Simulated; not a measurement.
# N2F6H6Ga2, LDA: a self-consistent calculation at fixed positions

Program: an electronic-structure code (development build), plane waves with its own PAW datasets. The cell is disordered. It was generated, and needn't be a real material.

## Input

Lengths are in Å, energies in eV and positions fractional. Keys for the starting density, mixing and convergence are left out.

```yaml
crystal:
  lattice:
    - [4.777947, 0.962572, -0.663702]
    - [0.602657, 6.352449, -0.818105]
    - [0.299253, -0.597057, 5.568202]
  atoms:
    - { symbol: "N", position: [0.631846, 0.212559, 0.126834] }
    - { symbol: "N", position: [0.430807, 0.980549, 0.828272] }
    - { symbol: F, position: [0.971986, 0.225081, 0.481393] }
    - { symbol: F, position: [0.093677, 0.155687, 0.095083] }
    - { symbol: F, position: [0.437371, 0.182317, 0.449026] }
    - { symbol: F, position: [0.842984, 0.129798, 0.772616] }
    - { symbol: H, position: [0.812269, 0.420472, 0.041461] }
    - { symbol: H, position: [0.336182, 0.586486, 0.288457] }
    - { symbol: H, position: [0.111829, 0.402708, 0.33625] }
    - { symbol: H, position: [0.191222, 0.848646, 0.981405] }
    - { symbol: Ga, position: [0.81296, 0.772732, 0.310053] }
    - { symbol: Ga, position: [0.208987, 0.458995, 0.850512] }
    - { symbol: H, position: [0.843897, 0.914618, 0.945662] }
    - { symbol: H, position: [0.522324, 0.696657, 0.942966] }
    - { symbol: F, position: [0.253699, 0.924559, 0.318522] }
    - { symbol: F, position: [0.556579, 0.628528, 0.605161] }
kpoints:
  mp_grid: { grid: [4, 3, 4], shift: [0.5, 0.5, 0.0] }
magnetization:
  spin_polarized: false
scf:
  occupations: { method: gaussian, width: 0.1552 }
  lower_state_search: "off"
hamiltonian:
  pseudopotentials: { kind: paw }
  xc: lda
basis:
  ecutwfc: 420
```

## Result

- Free energy: -12987.4861 eV per cell, -811.7179 eV per atom (its zero depends on the PAW datasets)
- Energy extrapolated to zero smearing: -12987.4396 eV per cell
- Valence electrons: 84
- k-points at the start of the run: 24
- Spin: not polarised

Electrons near each atom are the smooth valence density's integral over a sphere (radii in Å: N 1.02, F 0.96, H 0.66, Ga 1.40). The spheres may overlap, only waves up to 11 Å⁻¹ are summed, and the values aren't ionic charges.

| Atom | Electrons |
|---|---|
| N 1 | 4.03 |
| N 2 | 4.03 |
| F 3 | 6.47 |
| F 4 | 6.50 |
| F 5 | 6.49 |
| F 6 | 6.48 |
| H 7 | 0.41 |
| H 8 | 0.38 |
| H 9 | 0.35 |
| H 10 | 0.40 |
| Ga 11 | 11.40 |
| Ga 12 | 11.42 |
| H 13 | 0.40 |
| H 14 | 0.41 |
| F 15 | 6.50 |
| F 16 | 6.51 |

Long-wave Fourier components of the smooth valence density, as its integral over the cell times exp(-iG·r), in electrons:

| h k l | d, Å | Re | Im |
|---|---|---|---|
| 0 1 0 | 6.003 | 8.07 | -8.98 |
| 0 0 1 | 5.459 | -4.33 | -3.56 |
| 1 0 0 | 4.687 | 3.75 | -3.22 |
| 0 1 -1 | 4.529 | -9.45 | 7.09 |
| 1 1 0 | 4.349 | -5.53 | -2.97 |
| 1 1 -1 | 3.755 | 4.50 | 1.31 |
| 0 1 1 | 3.679 | 4.49 | -15.5 |
| 1 0 -1 | 3.624 | 0.75 | -2.35 |
| 1 0 1 | 3.492 | 9.62 | -11.5 |
| 1 -1 0 | 3.267 | 8.65 | 10.4 |
| 1 1 1 | 3.132 | -2.29 | 12.4 |
| 0 2 0 | 3.001 | -8.32 | -9.86 |
| 1 2 0 | 2.939 | 4.56 | -16.5 |
| 1 -1 1 | 2.916 | -24.4 | -0.36 |

This state isn't known to be the ground state.
